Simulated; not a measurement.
# Cu2Ba2SeTe5Y2, r2SCAN: a self-consistent calculation at fixed positions

Program: an electronic-structure code (development build), plane waves with its own PAW datasets. The cell is a crystal's, with a point defect. It was generated, and needn't be a real material.

## Input

Lengths are in Å, energies in eV and positions fractional. Keys for the starting density, mixing and convergence are left out.

```yaml
crystal:
  lattice:
    - [4.492951, 0.011321, 0.003021]
    - [2.22756, -7.509424, 0.016025]
    - [-0.007747, 0.02228, -11.489373]
  atoms:
    - { symbol: Cu, position: [0.487982, 0.067277, 0.746063] }
    - { symbol: Cu, position: [0.51997, 0.937717, 0.252335] }
    - { symbol: Ba, position: [0.757634, 0.499709, 0.745782] }
    - { symbol: Ba, position: [0.241138, 0.492369, 0.251512] }
    - { symbol: Se, position: [0.373074, 0.250244, 0.949534] }
    - { symbol: Te, position: [0.652665, 0.725322, 0.439487] }
    - { symbol: Te, position: [0.630109, 0.72433, 0.0598] }
    - { symbol: Te, position: [0.353147, 0.277928, 0.573602] }
    - { symbol: "Y", position: [0.000847, 0.996816, 0.006689] }
    - { symbol: "Y", position: [0.007065, 0.002563, 0.505648] }
    - { symbol: Te, position: [0.084956, 0.851162, 0.749655] }
    - { symbol: Te, position: [0.918823, 0.144894, 0.244411] }
kpoints:
  mp_grid: { grid: [4, 3, 2], shift: [0.0, 0.5, 0.0] }
magnetization:
  spin_polarized: false
scf:
  occupations: { method: methfessel_paxton, width: 0.2925 }
  lower_state_search: "off"
hamiltonian:
  pseudopotentials: { kind: paw }
  xc: r2scan
basis:
  ecutwfc: 500
```

## Result

- Free energy: -73380.9247 eV per cell, -6115.0771 eV per atom (its zero depends on the PAW datasets)
- Energy extrapolated to zero smearing: -73380.9256 eV per cell
- Valence electrons: 176
- k-points at the start of the run: 14
- Spin: not polarised

Electrons near each atom are the smooth valence density's integral over a sphere (radii in Å: Cu 1.40, Ba 1.40, Se 1.40, Te 1.40, Y 1.40). The spheres may overlap, only waves up to 11 Å⁻¹ are summed, and the values aren't ionic charges.

| Atom | Electrons |
|---|---|
| Cu 1 | 18.36 |
| Cu 2 | 18.36 |
| Ba 3 | 7.31 |
| Ba 4 | 7.31 |
| Se 5 | 15.01 |
| Te 6 | 14.22 |
| Te 7 | 14.22 |
| Te 8 | 14.27 |
| Y 9 | 8.71 |
| Y 10 | 8.69 |
| Te 11 | 14.25 |
| Te 12 | 14.27 |

Long-wave Fourier components of the smooth valence density, as its integral over the cell times exp(-iG·r), in electrons:

| h k l | d, Å | Re | Im |
|---|---|---|---|
| 0 0 1 | 11.489 | 0.55 | 0.30 |
| 0 1 0 | 7.515 | 46.3 | -1.23 |
| 0 1 -1 | 6.300 | -10.3 | -1.55 |
| 0 1 1 | 6.278 | 14.3 | -1.58 |
| 0 0 2 | 5.745 | -19.6 | -5.27 |
| 0 1 -2 | 4.572 | -20.4 | 0.35 |
| 0 1 2 | 4.555 | -26.6 | 0.22 |
| 1 0 0 | 4.311 | -28.8 | -0.11 |
| 1 1 0 | 4.299 | -29.5 | 1.04 |
| 1 0 -1 | 4.036 | -20.9 | -0.14 |
| 1 0 1 | 4.036 | 16.0 | -1.76 |
| 1 1 -1 | 4.029 | 22.3 | 0.12 |
| 1 1 1 | 4.023 | -21.2 | 0.11 |
| 0 0 3 | 3.830 | 6.75 | 0.66 |

This state isn't known to be the ground state.
